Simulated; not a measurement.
# TaS2Pb, RPBE: a self-consistent calculation at fixed positions

Program: an electronic-structure code (development build), plane waves with its own PAW datasets. The cell is a known structure type with other elements put in, then strained and with its atoms displaced. It was generated, and needn't be a real material.

## Input

Lengths are in Å, energies in eV and positions fractional. Keys for the starting density, mixing and convergence are left out.

```yaml
crystal:
  lattice:
    - [3.463401, -0.111227, 0.040444]
    - [-1.828026, 2.785342, 0.092238]
    - [0.109929, 0.352955, 9.160287]
  atoms:
    - { symbol: Ta, position: [0.413816, 0.802926, 0.498752] }
    - { symbol: S, position: [0.937038, 0.012396, 0.280211] }
    - { symbol: S, position: [0.12097, 0.089815, 0.686362] }
    - { symbol: Pb, position: [0.003715, 0.998299, 0.976783] }
kpoints:
  mp_grid: { grid: [6, 7, 2], shift: [0.0, 0.0, 0.0] }
magnetization:
  spin_polarized: false
scf:
  occupations: { method: fermi_dirac }
  lower_state_search: "off"
hamiltonian:
  pseudopotentials: { kind: paw }
  xc: rpbe
basis:
  ecutwfc: 420
```

## Result

- Free energy: -23678.8567 eV per cell, -5919.7142 eV per atom (its zero depends on the PAW datasets)
- Energy extrapolated to zero smearing: -23678.8290 eV per cell
- Valence electrons: 39
- k-points at the start of the run: 44
- Spin: not polarised

Electrons near each atom are the smooth valence density's integral over a sphere (radii in Å: Ta 1.40, S 1.32, Pb 1.40). The spheres may overlap, only waves up to 11 Å⁻¹ are summed, and the values aren't ionic charges.

| Atom | Electrons |
|---|---|
| Ta 1 | 11.03 |
| S 2 | 5.28 |
| S 3 | 5.47 |
| Pb 4 | 12.04 |

Long-wave Fourier components of the smooth valence density, as the integral over the cell of the density times exp(-iG·r), in electrons:

| h k l | d, Å | Re | Im |
|---|---|---|---|
| 0 0 1 | 9.136 | -2.35 | 1.42 |
| 0 0 2 | 4.568 | 12.3 | 1.63 |
| 0 0 3 | 3.045 | 4.36 | 4.45 |
| 1 -1 0 | 3.012 | 7.37 | 4.61 |
| 1 -1 -1 | 2.878 | 8.86 | -5.37 |
| 1 -1 1 | 2.843 | 11.9 | -3.00 |
| 1 0 0 | 2.830 | 5.68 | -3.93 |
| 1 0 1 | 2.754 | 13.0 | 3.71 |
| 0 1 0 | 2.719 | 12.5 | 4.13 |
| 0 1 1 | 2.665 | 4.46 | -4.19 |
| 1 0 -1 | 2.655 | 8.09 | 2.54 |
| 0 1 -1 | 2.550 | 2.66 | -4.96 |
| 1 -1 -2 | 2.539 | -0.31 | 1.54 |
| 1 -1 2 | 2.491 | -1.35 | 3.56 |

This state isn't known to be the ground state.
